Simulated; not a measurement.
# Ge4Rh4Tb2, PBE: a self-consistent calculation at fixed positions

Program: an electronic-structure code (development build), plane waves with its own PAW datasets. The cell is a crystal's, with a point defect. It was generated, and needn't be a real material.

## Input

Lengths are in Å, energies in eV and positions fractional. Keys for the starting density, mixing and convergence are left out.

```yaml
crystal:
  lattice:
    - [0.031131, 8.309203, 0.147147]
    - [4.055903, 0.015565, -0.008056]
    - [2.04579, 1.99325, -5.157123]
  atoms:
    - { symbol: Ge, position: [0.195773, 0.365805, 0.244937] }
    - { symbol: Ge, position: [0.681702, 0.376127, 0.208449] }
    - { symbol: Ge, position: [0.308913, 0.560205, 0.790606] }
    - { symbol: Ge, position: [0.823278, 0.639921, 0.783523] }
    - { symbol: Rh, position: [0.349287, 0.304239, 0.499266] }
    - { symbol: Rh, position: [0.897957, 0.281443, 0.429858] }
    - { symbol: Rh, position: [0.140373, 0.799112, 0.534275] }
    - { symbol: Tb, position: [0.6195, 0.750896, 0.527512] }
    - { symbol: Tb, position: [0.018836, 0.039351, 0.994722] }
    - { symbol: Rh, position: [0.49276, 0.007326, 0.988865] }
kpoints:
  mp_grid: { grid: [3, 5, 4], shift: [0.5, 0.0, 0.0] }
magnetization:
  spin_polarized: false
scf:
  occupations: { method: fermi_dirac }
  lower_state_search: "off"
hamiltonian:
  pseudopotentials: { kind: paw }
  xc: pbe
basis:
  ecutwfc: 420
```

## Result

- Free energy: -62669.9345 eV per cell, -6266.9935 eV per atom (its zero depends on the PAW datasets)
- Energy extrapolated to zero smearing: -62669.1114 eV per cell
- Valence electrons: 162
- k-points at the start of the run: 31
- Spin: not polarised

Electrons near each atom are the smooth valence density's integral over a sphere (radii in Å: Ge 1.40, Rh 1.40, Tb 1.40). The spheres may overlap, only waves up to 11 Å⁻¹ are summed, and the values aren't ionic charges.

| Atom | Electrons |
|---|---|
| Ge 1 | 13.72 |
| Ge 2 | 13.34 |
| Ge 3 | 13.64 |
| Ge 4 | 13.26 |
| Rh 5 | 16.63 |
| Rh 6 | 16.39 |
| Rh 7 | 16.57 |
| Tb 8 | 17.31 |
| Tb 9 | 16.92 |
| Rh 10 | 15.88 |

Long-wave Fourier components of the smooth valence density, as the integral over the cell of the density times exp(-iG·r), in electrons:

| h k l | d, Å | Re | Im |
|---|---|---|---|
| 1 0 0 | 7.806 | 2.20 | -7.36 |
| 1 0 1 | 5.225 | 4.17 | 0.04 |
| 0 0 1 | 5.187 | -18.0 | 0.86 |
| 2 0 0 | 3.903 | -6.23 | -3.11 |
| 2 0 1 | 3.809 | 2.41 | 2.38 |
| 0 1 1 | 3.783 | -15.6 | -4.09 |
| 0 1 0 | 3.772 | -9.04 | -5.92 |
| 1 0 -1 | 3.766 | -3.32 | 6.35 |
| 1 1 1 | 3.593 | -6.63 | -3.84 |
| 1 -1 0 | 3.567 | 11.5 | 5.02 |
| 1 1 0 | 3.248 | -2.24 | -4.78 |
| 1 -1 -1 | 3.242 | -7.27 | -10.0 |
| 2 1 1 | 2.913 | 17.0 | 5.71 |
| 2 -1 0 | 2.890 | 18.6 | -10.6 |

This state isn't known to be the ground state. Spin polarisation was switched off, and a magnetic state may lie much lower.
